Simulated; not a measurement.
# C4N8Hg4, a composed functional: a self-consistent calculation at fixed positions

Program: an electronic-structure code (development build), plane waves with its own PAW datasets. The cell matches entry 4344236 of the Crystallography Open Database, at 1.033 times its volume per atom.

## Input

Lengths are in Å, energies in eV and positions fractional. Keys for the starting density, mixing and convergence are left out.

```yaml
crystal:
  lattice:
    - [6.926382, 0.0, 0.0]
    - [0.0, 7.055365, 0.0]
    - [-2.2118, 0.0, 5.157522]
  atoms:
    - { symbol: C, position: [0.2313, 0.1197, 0.4342] }
    - { symbol: C, position: [0.2687, 0.6197, 0.5658] }
    - { symbol: C, position: [0.7687, 0.8803, 0.5658] }
    - { symbol: C, position: [0.7313, 0.3803, 0.4342] }
    - { symbol: "N", position: [0.218, 0.1267, 0.1846] }
    - { symbol: "N", position: [0.282, 0.6267, 0.8154] }
    - { symbol: "N", position: [0.782, 0.8733, 0.8154] }
    - { symbol: "N", position: [0.718, 0.3733, 0.1846] }
    - { symbol: "N", position: [0.2996, 0.122, 0.6536] }
    - { symbol: "N", position: [0.2004, 0.622, 0.3464] }
    - { symbol: "N", position: [0.7004, 0.878, 0.3464] }
    - { symbol: "N", position: [0.7996, 0.378, 0.6536] }
    - { symbol: Hg, position: [0.7578, 0.1338, 0.9949] }
    - { symbol: Hg, position: [0.7422, 0.6338, 0.0051] }
    - { symbol: Hg, position: [0.2422, 0.8662, 0.0051] }
    - { symbol: Hg, position: [0.2578, 0.3662, 0.9949] }
kpoints:
  mp_grid: { grid: [3, 3, 4], shift: [0.5, 0.0, 0.0] }
magnetization:
  spin_polarized: false
scf:
  occupations: { method: fermi_dirac }
  lower_state_search: "off"
hamiltonian:
  pseudopotentials: { kind: paw }
  xc: { exchange: { rpbe: 0.32, b88: 0.68 }, correlation: lyp }
basis:
  ecutwfc: 420
```

## Result

- Free energy: -59411.3855 eV per cell, -3713.2116 eV per atom (its zero depends on the PAW datasets)
- Energy extrapolated to zero smearing: -59411.3855 eV per cell
- Valence electrons: 136
- k-points at the start of the run: 14
- Spin: not polarised

Electrons near each atom are the smooth valence density's integral over a sphere (radii in Å: C 1.06, N 1.02, Hg 1.40). The spheres may overlap, only waves up to 11 Å⁻¹ are summed, and the values aren't ionic charges.

| Atom | Electrons |
|---|---|
| C 1 | 5.18 |
| C 2 | 5.18 |
| C 3 | 5.18 |
| C 4 | 5.18 |
| N 5 | 5.15 |
| N 6 | 5.15 |
| N 7 | 5.15 |
| N 8 | 5.15 |
| N 9 | 5.42 |
| N 10 | 5.42 |
| N 11 | 5.42 |
| N 12 | 5.42 |
| Hg 13 | 18.60 |
| Hg 14 | 18.60 |
| Hg 15 | 18.60 |
| Hg 16 | 18.60 |

Long-wave Fourier components of the smooth valence density, as its integral over the cell times exp(-iG·r), in electrons:

| h k l | d, Å | Re | Im |
|---|---|---|---|
| 0 0 1 | 5.157 | 52.2 | 0.00 |
| 1 1 0 | 4.726 | 1.68 | 0.00 |
| 1 -1 0 | 4.726 | 1.68 | 0.00 |
| 0 1 1 | 4.164 | -2.91 | 0.00 |
| 0 1 -1 | 4.164 | 2.91 | 0.00 |
| 1 1 -1 | 4.140 | 9.66 | 0.00 |
| 1 -1 -1 | 4.140 | 9.66 | 0.00 |
| 0 2 0 | 3.528 | -5.21 | 0.00 |
| 2 0 -1 | 3.365 | -30.4 | 0.00 |
| 2 0 0 | 3.183 | -85.4 | 0.00 |
| 1 2 0 | 3.086 | 14.7 | 0.00 |
| 1 -2 0 | 3.086 | -14.7 | 0.00 |
| 1 1 1 | 3.066 | -0.70 | 0.00 |
| 1 -1 1 | 3.066 | -0.70 | 0.00 |

This state isn't known to be the ground state.
